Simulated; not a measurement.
# Th2H4, a composed functional: a self-consistent calculation at fixed positions

Program: an electronic-structure code (development build), plane waves with its own PAW datasets. The cell is disordered. It was generated, and needn't be a real material.

## Input

Lengths are in Å, energies in eV and positions fractional. Keys for the starting density, mixing and convergence are left out.

```yaml
crystal:
  lattice:
    - [4.939197, -0.248577, -0.888127]
    - [-0.318448, 3.840236, 1.090742]
    - [-0.216691, -0.337375, 4.518905]
  atoms:
    - { symbol: Th, position: [0.47964, 0.440577, 0.434766] }
    - { symbol: Th, position: [0.992753, 0.959715, 0.83639] }
    - { symbol: H, position: [0.451155, 0.983975, 0.113978] }
    - { symbol: H, position: [0.774518, 0.445239, 0.092498] }
    - { symbol: H, position: [0.00807, 0.340373, 0.208935] }
    - { symbol: H, position: [0.434455, 0.770628, 0.803002] }
kpoints:
  mp_grid: { grid: [4, 5, 4], shift: [0.0, 0.5, 0.5] }
magnetization:
  spin_polarized: false
scf:
  occupations: { method: cold, width: 0.0291 }
  lower_state_search: "off"
hamiltonian:
  pseudopotentials: { kind: paw }
  xc: { exchange: { pbe: 0.68, rpbe: 0.32 }, correlation: lyp }
total_charge: -1
basis:
  ecutwfc: 420
```

## Result

- Free energy: -26490.9376 eV per cell, -4415.1563 eV per atom (its zero depends on the PAW datasets)
- Energy extrapolated to zero smearing: -26490.9375 eV per cell
- Valence electrons: 29
- k-points at the start of the run: 40
- Spin: not polarised

Electrons near each atom are the smooth valence density's integral over a sphere (radii in Å: Th 1.40, H 0.66). The spheres may overlap, only waves up to 11 Å⁻¹ are summed, and the values aren't ionic charges.

| Atom | Electrons |
|---|---|
| Th 1 | 8.75 |
| Th 2 | 8.72 |
| H 3 | 0.68 |
| H 4 | 0.67 |
| H 5 | 0.66 |
| H 6 | 0.65 |

Long-wave Fourier components of the smooth valence density, as its integral over the cell times exp(-iG·r), in electrons:

| h k l | d, Å | Re | Im |
|---|---|---|---|
| 1 0 0 | 4.857 | -0.55 | -0.46 |
| 0 0 1 | 4.360 | -0.95 | 2.04 |
| 0 1 0 | 3.885 | -0.15 | -0.69 |
| 1 0 -1 | 3.604 | 7.00 | -4.59 |
| 1 -1 0 | 3.256 | 6.83 | -1.54 |
| 0 1 1 | 3.186 | 2.78 | 7.34 |
| 1 -1 -1 | 3.035 | -2.34 | -2.20 |
| 1 0 1 | 2.975 | 4.95 | 4.61 |
| 1 1 0 | 2.852 | 5.42 | 0.43 |
| 0 1 -1 | 2.680 | 6.17 | -2.45 |
| 2 0 0 | 2.429 | 5.21 | 1.60 |
| 1 1 1 | 2.403 | -1.50 | 0.20 |
| 1 1 -1 | 2.371 | -0.45 | -3.36 |
| 1 -1 1 | 2.323 | -1.71 | 1.25 |

This state isn't known to be the ground state.
